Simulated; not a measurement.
# Rh2Nb2, revPBE: a self-consistent calculation at fixed positions

Program: an electronic-structure code (development build), plane waves with its own PAW datasets. The cell is strained, with displaced atoms. It was generated, and needn't be a real material.

## Input

Lengths are in Å, energies in eV and positions fractional. Keys for the starting density, mixing and convergence are left out.

```yaml
crystal:
  lattice:
    - [5.73122, 0.015321, 0.03553]
    - [0.00766, 2.864479, 0.046596]
    - [0.02381, 0.06245, 3.784926]
  atoms:
    - { symbol: Rh, position: [0.25864, 0.572725, 0.469643], spin: 1, spin_axis: [-0.66459, -0.74512, 0.05583] }
    - { symbol: Rh, position: [0.750209, 0.499246, 0.49978], spin: 1, spin_axis: [0.35808, -0.26827, -0.89432] }
    - { symbol: Nb, position: [0.990059, 0.99987, 0.990944], spin: 1, spin_axis: [0.88553, -0.38316, -0.26273] }
    - { symbol: Nb, position: [0.498537, 0.997591, 0.992499], spin: 1, spin_axis: [0.9109, -0.30299, 0.2801] }
kpoints:
  mp_grid: { grid: [3, 6, 5], shift: [0.5, 0.0, 0.0] }
magnetization:
  noncollinear: true
  spin_orbit: false
scf:
  occupations: { method: fermi_dirac }
hamiltonian:
  pseudopotentials: { kind: paw }
  xc: revpbe
basis:
  ecutwfc: 420
```

## Result

- Free energy: -21932.2652 eV per cell, -5483.0663 eV per atom (its zero depends on the PAW datasets)
- Energy extrapolated to zero smearing: -21932.2078 eV per cell
- Valence electrons: 60
- k-points at the start of the run: 90
- Spin: spinor wavefunctions, with every site's spin moment under 0.01 μB

Electrons near each atom are the smooth valence density's integral over a sphere (radii in Å: Rh 1.40, Nb 1.40). The spheres may overlap, only waves up to 11 Å⁻¹ are summed, and the values aren't ionic charges.

| Atom | Electrons |
|---|---|
| Rh 1 | 16.50 |
| Rh 2 | 16.52 |
| Nb 3 | 11.51 |
| Nb 4 | 11.56 |

Long-wave Fourier components of the smooth valence density, as its integral over the cell times exp(-iG·r), in electrons:

| h k l | d, Å | Re | Im |
|---|---|---|---|
| 1 0 0 | 5.731 | -0.81 | 0.59 |
| 0 0 1 | 3.783 | -8.06 | -1.53 |
| 1 0 1 | 3.175 | -1.58 | 0.36 |
| 1 0 -1 | 3.139 | 2.68 | -0.02 |
| 2 0 0 | 2.865 | -7.74 | 2.08 |
| 0 1 0 | 2.863 | -6.69 | 4.63 |
| 1 1 0 | 2.567 | 4.54 | -0.97 |
| 1 -1 0 | 2.556 | -3.69 | -0.36 |
| 0 1 1 | 2.320 | 25.6 | -1.52 |
| 2 0 1 | 2.298 | 25.4 | 1.81 |
| 2 0 -1 | 2.271 | 24.7 | -2.19 |
| 0 1 -1 | 2.248 | 23.2 | -5.10 |
| 1 1 1 | 2.159 | -2.40 | 0.59 |
| 1 -1 -1 | 2.142 | 1.59 | 0.41 |

This state isn't known to be the ground state.
